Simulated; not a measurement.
# F6MoNa, PBE with spin-orbit coupling: a self-consistent calculation at fixed positions

Program: an electronic-structure code (development build), plane waves with its own PAW datasets. The cell is strained, with displaced atoms. It was generated, and needn't be a real material.

## Input

Lengths are in Å, energies in eV and positions fractional. Keys for the starting density, mixing and convergence are left out.

```yaml
crystal:
  lattice:
    - [-0.044877, 4.124854, 4.141146]
    - [4.214908, -0.080194, 4.176464]
    - [4.165664, 4.110928, -0.030951]
  atoms:
    - { symbol: F, position: [0.790078, 0.213177, 0.217824] }
    - { symbol: F, position: [0.21806, 0.797025, 0.20506] }
    - { symbol: F, position: [0.217516, 0.807445, 0.770872] }
    - { symbol: F, position: [0.805908, 0.199525, 0.793838] }
    - { symbol: F, position: [0.210386, 0.198123, 0.779872] }
    - { symbol: F, position: [0.806736, 0.80284, 0.199841] }
    - { symbol: Mo, position: [0.991578, 0.996741, 0.994921], spin: 2, spin_axis: [-0.00768, 0.70569, 0.70848] }
    - { symbol: Na, position: [0.511382, 0.480089, 0.491147] }
kpoints:
  mp_grid: { grid: [4, 4, 4], shift: [0.5, 0.5, 0.0] }
magnetization:
  noncollinear: true
  spin_orbit: true
scf:
  occupations: { method: fermi_dirac }
hamiltonian:
  pseudopotentials: { kind: paw_fr }
  xc: pbe
basis:
  ecutwfc: 420
```

## Result

- Free energy: -11293.3944 eV per cell, -1411.6743 eV per atom (its zero depends on the PAW datasets)
- Energy extrapolated to zero smearing: -11293.3382 eV per cell
- Valence electrons: 65
- k-points at the start of the run: 64
- Spin: spinor wavefunctions
- Total spin moment of the cell: about (-0.9, 0.0, 0.3) μB

Electrons near each atom are the smooth valence density's integral over a sphere (radii in Å: F 0.96, Mo 1.40, Na 1.40). The spheres may overlap, only waves up to 11 Å⁻¹ are summed, and the values aren't ionic charges. The spin moments are the program's own, under a smooth weight round each atom that overlaps its neighbours', so an atom can show some of a neighbour's spin and they needn't add up to the total.

| Atom | Electrons | Spin moment (x, y, z), μB |
|---|---|---|
| F 1 | 6.79 | -0.11, 0.00, 0.03 |
| F 2 | 6.81 | -0.10, 0.00, 0.03 |
| F 3 | 6.85 | -0.14, 0.00, 0.04 |
| F 4 | 7.01 | -0.16, 0.01, 0.04 |
| F 5 | 6.86 | -0.07, 0.00, 0.02 |
| F 6 | 7.03 | -0.12, 0.00, 0.03 |
| Mo 7 | 16.87 | -0.61, 0.02, 0.17 |
| Na 8 | 8.20 | 0.00, 0.00, 0.00 |

Long-wave Fourier components of the smooth valence density, as the integral over the cell of the density times exp(-iG·r), in electrons:

| h k l | d, Å | Re | Im |
|---|---|---|---|
| 0 1 0 | 4.892 | 14.7 | -1.00 |
| 1 0 0 | 4.837 | 13.0 | 0.38 |
| 0 0 1 | 4.816 | 11.6 | 0.15 |
| 1 1 1 | 4.768 | 13.6 | -0.32 |
| 0 1 1 | 4.212 | 30.5 | 3.09 |
| 1 1 0 | 4.174 | 31.9 | -0.28 |
| 1 0 1 | 4.157 | 31.2 | 1.70 |
| 1 -1 0 | 2.992 | 6.30 | -1.23 |
| 0 1 -1 | 2.969 | 6.71 | -0.16 |
| 1 2 1 | 2.966 | 7.07 | 3.00 |
| 1 0 -1 | 2.964 | 5.64 | 0.13 |
| 1 1 2 | 2.926 | 5.13 | 3.56 |
| 2 1 1 | 2.922 | 6.98 | 2.23 |
| 0 2 1 | 2.555 | 0.76 | -0.45 |

This state isn't known to be the ground state.
